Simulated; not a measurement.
# Nd2O2I2, PBE: a self-consistent calculation at fixed positions

Program: an electronic-structure code (development build), plane waves with its own PAW datasets. The cell is a known structure type with other elements put in, then strained and with its atoms displaced. It was generated, and needn't be a real material.

## Input

Lengths are in Å, energies in eV and positions fractional. Keys for the starting density, mixing and convergence are left out.

```yaml
crystal:
  lattice:
    - [3.858172, 0.010941, 0.017263]
    - [0.010941, 3.83607, -0.017226]
    - [0.040704, -0.040616, 9.106557]
  atoms:
    - { symbol: Nd, position: [0.007451, 0.503945, 0.14246] }
    - { symbol: Nd, position: [0.479504, 0.007641, 0.871101] }
    - { symbol: O, position: [0.023699, 0.977628, 0.98663] }
    - { symbol: O, position: [0.505858, 0.505222, 0.986315] }
    - { symbol: I, position: [0.987835, 0.517905, 0.701395] }
    - { symbol: I, position: [0.530566, 0.000335, 0.294037] }
kpoints:
  mp_grid: { grid: [5, 5, 2], shift: [0.0, 0.0, 0.0] }
magnetization:
  spin_polarized: false
scf:
  occupations: { method: fermi_dirac }
  lower_state_search: "off"
hamiltonian:
  pseudopotentials: { kind: paw }
  xc: pbe
basis:
  ecutwfc: 420
```

## Result

- Free energy: -30828.6287 eV per cell, -5138.1048 eV per atom (its zero depends on the PAW datasets)
- Energy extrapolated to zero smearing: -30828.0943 eV per cell
- Valence electrons: 74
- k-points at the start of the run: 26
- Spin: not polarised

Electrons near each atom are the smooth valence density's integral over a sphere (radii in Å: Nd 1.40, O 0.95, I 1.40). The spheres may overlap, only waves up to 11 Å⁻¹ are summed, and the values aren't ionic charges.

| Atom | Electrons |
|---|---|
| Nd 1 | 11.70 |
| Nd 2 | 11.94 |
| O 3 | 5.76 |
| O 4 | 5.74 |
| I 5 | 15.23 |
| I 6 | 15.27 |

Long-wave Fourier components of the smooth valence density, as the integral over the cell of the density times exp(-iG·r), in electrons:

| h k l | d, Å | Re | Im |
|---|---|---|---|
| 0 0 1 | 9.106 | 19.2 | 0.20 |
| 0 0 2 | 4.553 | -14.1 | 1.35 |
| 1 0 0 | 3.858 | 0.21 | 1.20 |
| 0 1 0 | 3.836 | -0.01 | 2.02 |
| 1 0 1 | 3.564 | 0.89 | 7.71 |
| 0 1 -1 | 3.546 | 1.67 | 10.5 |
| 1 0 -1 | 3.541 | -2.68 | -12.4 |
| 0 1 1 | 3.524 | -0.15 | -9.86 |
| 0 0 3 | 3.035 | 13.2 | 4.45 |
| 1 0 2 | 2.957 | -0.92 | -26.3 |
| 0 1 -2 | 2.947 | -0.30 | -23.8 |
| 1 0 -2 | 2.930 | -1.00 | 20.8 |
| 0 1 2 | 2.921 | 1.66 | 23.2 |
| 1 1 0 | 2.728 | -21.4 | 1.73 |

This state isn't known to be the ground state. Spin polarisation was switched off, and a magnetic state may lie much lower.
